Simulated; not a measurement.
# Ba4Bi4MgZn, r2SCAN: a self-consistent calculation at fixed positions

Program: an electronic-structure code (development build), plane waves with its own PAW datasets. The cell is a crystal's, with a point defect. It was generated, and needn't be a real material.

## Input

Lengths are in Å, energies in eV and positions fractional. Keys for the starting density, mixing and convergence are left out.

```yaml
crystal:
  lattice:
    - [0.022559, -0.069241, 7.358968]
    - [7.412583, -3.730294, 3.737831]
    - [7.338946, 3.629788, -3.692244]
  atoms:
    - { symbol: Ba, position: [0.279152, 0.085304, 0.65613] }
    - { symbol: Ba, position: [0.711205, 0.910191, 0.348937] }
    - { symbol: Ba, position: [0.207204, 0.662727, 0.074505] }
    - { symbol: Ba, position: [0.768056, 0.367991, 0.918047] }
    - { symbol: Bi, position: [0.297388, 0.805022, 0.40562] }
    - { symbol: Bi, position: [0.684222, 0.180119, 0.568262] }
    - { symbol: Bi, position: [0.21765, 0.387772, 0.83715] }
    - { symbol: Bi, position: [0.792458, 0.592759, 0.168037] }
    - { symbol: Mg, position: [0.249603, 0.504059, 0.48719] }
    - { symbol: Zn, position: [0.785214, 0.484693, 0.528187] }
kpoints:
  mp_grid: { grid: [4, 3, 3], shift: [0.5, 0.0, 0.5] }
magnetization:
  spin_polarized: false
scf:
  occupations: { method: fermi_dirac }
  lower_state_search: "off"
hamiltonian:
  pseudopotentials: { kind: paw }
  xc: r2scan
basis:
  ecutwfc: 500
```

## Result

- Free energy: -78763.4243 eV per cell, -7876.3424 eV per atom (its zero depends on the PAW datasets)
- Energy extrapolated to zero smearing: -78763.4196 eV per cell
- Valence electrons: 122
- k-points at the start of the run: 18
- Spin: not polarised

Electrons near each atom are the smooth valence density's integral over a sphere (radii in Å: Ba 1.40, Bi 1.40, Mg 1.40, Zn 1.40). The spheres may overlap, only waves up to 11 Å⁻¹ are summed, and the values aren't ionic charges.

| Atom | Electrons |
|---|---|
| Ba 1 | 7.34 |
| Ba 2 | 7.33 |
| Ba 3 | 7.34 |
| Ba 4 | 7.34 |
| Bi 5 | 13.01 |
| Bi 6 | 12.98 |
| Bi 7 | 13.00 |
| Bi 8 | 13.00 |
| Mg 9 | 8.98 |
| Zn 10 | 11.12 |

Long-wave Fourier components of the smooth valence density, as its integral over the cell times exp(-iG·r), in electrons:

| h k l | d, Å | Re | Im |
|---|---|---|---|
| 0 1 1 | 7.375 | 23.2 | 0.40 |
| 1 1 0 | 6.600 | -2.53 | -1.11 |
| 0 1 0 | 6.571 | -27.0 | -0.57 |
| 1 0 -1 | 6.569 | 0.53 | -2.13 |
| 0 0 1 | 6.500 | -24.5 | -0.43 |
| 1 1 -1 | 5.229 | -4.47 | 1.60 |
| 1 0 0 | 5.130 | -0.72 | 1.07 |
| 1 2 0 | 4.294 | 19.3 | 7.37 |
| 1 0 -2 | 4.237 | -23.4 | 4.98 |
| 1 -1 -1 | 4.222 | 20.0 | -3.27 |
| 1 1 1 | 4.200 | -16.3 | -2.41 |
| 0 2 1 | 4.102 | -14.1 | 2.94 |
| 1 2 1 | 4.099 | -3.57 | -2.35 |
| 1 -1 -2 | 4.077 | 1.70 | -1.51 |

This state isn't known to be the ground state.
